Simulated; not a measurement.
# NaScO2, r2SCAN: a self-consistent calculation at fixed positions

Program: an electronic-structure code (development build), plane waves with its own PAW datasets. The cell is strained, with displaced atoms. It was generated, and needn't be a real material.

## Input

Lengths are in Å, energies in eV and positions fractional. Keys for the starting density, mixing and convergence are left out.

```yaml
crystal:
  lattice:
    - [3.176888, -0.056578, -0.065684]
    - [-1.637442, 2.72171, -0.039044]
    - [-0.079851, -1.9378, 5.565243]
  atoms:
    - { symbol: Na, position: [0.544969, 0.056949, 0.521207] }
    - { symbol: Sc, position: [0.904565, 0.987431, 0.972998] }
    - { symbol: O, position: [0.290895, 0.58099, 0.768649] }
    - { symbol: O, position: [0.775714, 0.439618, 0.258024] }
kpoints:
  mp_grid: { grid: [7, 7, 3], shift: [0.5, 0.0, 0.0] }
magnetization:
  spin_polarized: false
scf:
  occupations: { method: fermi_dirac }
  lower_state_search: "off"
hamiltonian:
  pseudopotentials: { kind: paw }
  xc: r2scan
basis:
  ecutwfc: 500
```

## Result

- Free energy: -4771.6224 eV per cell, -1192.9056 eV per atom (its zero depends on the PAW datasets)
- Energy extrapolated to zero smearing: -4771.6224 eV per cell
- Valence electrons: 32
- k-points at the start of the run: 74
- Spin: not polarised

Electrons near each atom are the smooth valence density's integral over a sphere (radii in Å: Na 1.40, Sc 1.40, O 0.95). The spheres may overlap, only waves up to 11 Å⁻¹ are summed, and the values aren't ionic charges.

| Atom | Electrons |
|---|---|
| Na 1 | 8.71 |
| Sc 2 | 10.19 |
| O 3 | 5.82 |
| O 4 | 5.63 |

Long-wave Fourier components of the smooth valence density, as the integral over the cell of the density times exp(-iG·r), in electrons:

| h k l | d, Å | Re | Im |
|---|---|---|---|
| 0 0 1 | 5.508 | 1.18 | 2.40 |
| 0 0 2 | 2.754 | 3.24 | 1.69 |
| 1 -1 0 | 2.745 | -4.67 | 2.95 |
| 0 1 -1 | 2.677 | 2.90 | 0.99 |
| 1 0 0 | 2.628 | -1.86 | 4.95 |
| 1 -1 1 | 2.627 | 3.05 | 4.98 |
| 1 0 -1 | 2.606 | 3.12 | 2.44 |
| 0 1 0 | 2.518 | 4.00 | -1.26 |
| 1 -1 -1 | 2.316 | 17.0 | 2.50 |
| 0 1 -2 | 2.311 | 17.5 | -1.14 |
| 1 0 1 | 2.192 | 15.0 | -1.13 |
| 1 0 -2 | 2.153 | -1.41 | 1.32 |
| 1 -1 2 | 2.117 | -0.63 | 3.74 |
| 0 1 1 | 2.033 | -3.59 | 3.95 |

This state isn't known to be the ground state.
